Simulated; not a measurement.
# Li3F3, PBE: a self-consistent calculation at fixed positions

Program: an electronic-structure code (development build), plane waves with its own PAW datasets. The cell is a known structure type with other elements put in, then strained and with its atoms displaced. It was generated, and needn't be a real material.

## Input

Lengths are in Å, energies in eV and positions fractional. Keys for the starting density, mixing and convergence are left out.

```yaml
crystal:
  lattice:
    - [4.433684, 0.002058, -0.000645]
    - [0.001266, 2.698379, -0.013737]
    - [-1.662871, -0.033143, 6.430235]
  atoms:
    - { symbol: Li, position: [0.241944, 0.44572, 0.317003] }
    - { symbol: Li, position: [0.723264, 0.39736, 0.655241] }
    - { symbol: F, position: [0.198941, 0.066647, 0.664907] }
    - { symbol: F, position: [0.766369, 0.904218, 0.361557] }
    - { symbol: Li, position: [0.490324, 0.572658, 0.00265] }
    - { symbol: F, position: [0.024748, 0.009371, 0.975223] }
kpoints:
  mp_grid: { grid: [4, 7, 3], shift: [0.0, 0.5, 0.5] }
magnetization:
  spin_polarized: false
scf:
  occupations: { method: fermi_dirac }
  lower_state_search: "off"
hamiltonian:
  pseudopotentials: { kind: paw }
  xc: pbe
basis:
  ecutwfc: 420
```

## Result

- Free energy: -3043.1576 eV per cell, -507.1929 eV per atom (its zero depends on the PAW datasets)
- Energy extrapolated to zero smearing: -3043.1576 eV per cell
- Valence electrons: 30
- k-points at the start of the run: 43
- Spin: not polarised

Electrons near each atom are the smooth valence density's integral over a sphere (radii in Å: Li 1.40, F 0.96). The spheres may overlap, only waves up to 11 Å⁻¹ are summed, and the values aren't ionic charges.

| Atom | Electrons |
|---|---|
| Li 1 | 2.29 |
| Li 2 | 2.38 |
| F 3 | 6.63 |
| F 4 | 6.63 |
| Li 5 | 2.30 |
| F 6 | 6.63 |

Long-wave Fourier components of the smooth valence density, as its integral over the cell times exp(-iG·r), in electrons:

| h k l | d, Å | Re | Im |
|---|---|---|---|
| 0 0 1 | 6.430 | -1.09 | 1.50 |
| 1 0 0 | 4.292 | 6.72 | -0.89 |
| 1 0 -1 | 4.072 | -3.77 | -4.22 |
| 1 0 1 | 3.217 | 8.78 | -0.51 |
| 0 0 2 | 3.215 | 1.67 | 1.93 |
| 1 0 -2 | 2.952 | 9.32 | 0.12 |
| 0 1 0 | 2.698 | 9.64 | -0.35 |
| 0 1 -1 | 2.497 | -4.38 | -1.36 |
| 0 1 1 | 2.479 | 4.07 | 2.34 |
| 1 0 2 | 2.310 | -3.42 | 1.92 |
| 1 -1 0 | 2.286 | 11.6 | 0.59 |
| 1 1 0 | 2.283 | 3.79 | -1.75 |
| 1 1 -1 | 2.254 | -2.18 | -5.23 |
| 1 -1 -1 | 2.244 | -5.46 | 0.04 |

This state isn't known to be the ground state.
